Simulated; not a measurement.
# Sn2Ni2Co2, PBE: a self-consistent calculation at fixed positions

Program: an electronic-structure code (development build), plane waves with its own PAW datasets. The cell is disordered. It was generated, and needn't be a real material.

## Input

Lengths are in Å, energies in eV and positions fractional. Keys for the starting density, mixing and convergence are left out.

```yaml
crystal:
  lattice:
    - [4.536112, 0.22299, 0.441942]
    - [0.235109, 3.751041, 0.03245]
    - [0.387563, -0.3144, 4.823766]
  atoms:
    - { symbol: Sn, position: [0.020774, 0.647411, 0.351081] }
    - { symbol: Sn, position: [0.442885, 0.846102, 0.552691] }
    - { symbol: Ni, position: [0.74322, 0.276569, 0.715388] }
    - { symbol: Ni, position: [0.635331, 0.297536, 0.26434] }
    - { symbol: Co, position: [0.564777, 0.79261, 0.01168] }
    - { symbol: Co, position: [0.129346, 0.171424, 0.971896] }
kpoints:
  mp_grid: { grid: [4, 5, 4], shift: [0.5, 0.5, 0.5] }
magnetization:
  spin_polarized: false
scf:
  occupations: { method: fermi_dirac }
  lower_state_search: "off"
hamiltonian:
  pseudopotentials: { kind: paw }
  xc: pbe
basis:
  ecutwfc: 420
```

## Result

- Free energy: -33975.8144 eV per cell, -5662.6357 eV per atom (its zero depends on the PAW datasets)
- Energy extrapolated to zero smearing: -33975.6603 eV per cell
- Valence electrons: 98
- k-points at the start of the run: 40
- Spin: not polarised

Electrons near each atom are the smooth valence density's integral over a sphere (radii in Å: Sn 1.40, Ni 1.38, Co 1.39). The spheres may overlap, only waves up to 11 Å⁻¹ are summed, and the values aren't ionic charges.

| Atom | Electrons |
|---|---|
| Sn 1 | 12.68 |
| Sn 2 | 13.00 |
| Ni 3 | 18.07 |
| Ni 4 | 18.39 |
| Co 5 | 17.11 |
| Co 6 | 16.86 |

Long-wave Fourier components of the smooth valence density, as its integral over the cell times exp(-iG·r), in electrons:

| h k l | d, Å | Re | Im |
|---|---|---|---|
| 0 0 1 | 4.764 | 7.93 | -4.01 |
| 1 0 0 | 4.461 | -13.9 | 17.5 |
| 0 1 0 | 3.725 | 3.08 | -12.2 |
| 1 0 1 | 3.594 | -0.57 | -3.42 |
| 1 1 0 | 3.049 | 8.18 | -19.0 |
| 0 1 -1 | 3.043 | 2.60 | -13.1 |
| 1 0 -1 | 2.998 | 1.40 | -6.39 |
| 0 1 1 | 2.837 | 14.2 | 3.16 |
| 1 -1 0 | 2.701 | -17.5 | 0.14 |
| 1 1 1 | 2.646 | 4.34 | -14.4 |
| 1 -1 1 | 2.531 | 11.0 | 13.5 |
| 1 1 -1 | 2.497 | -25.3 | -19.6 |
| 0 0 2 | 2.382 | 1.74 | 1.52 |
| 1 0 2 | 2.278 | 4.85 | -11.5 |

This state isn't known to be the ground state.
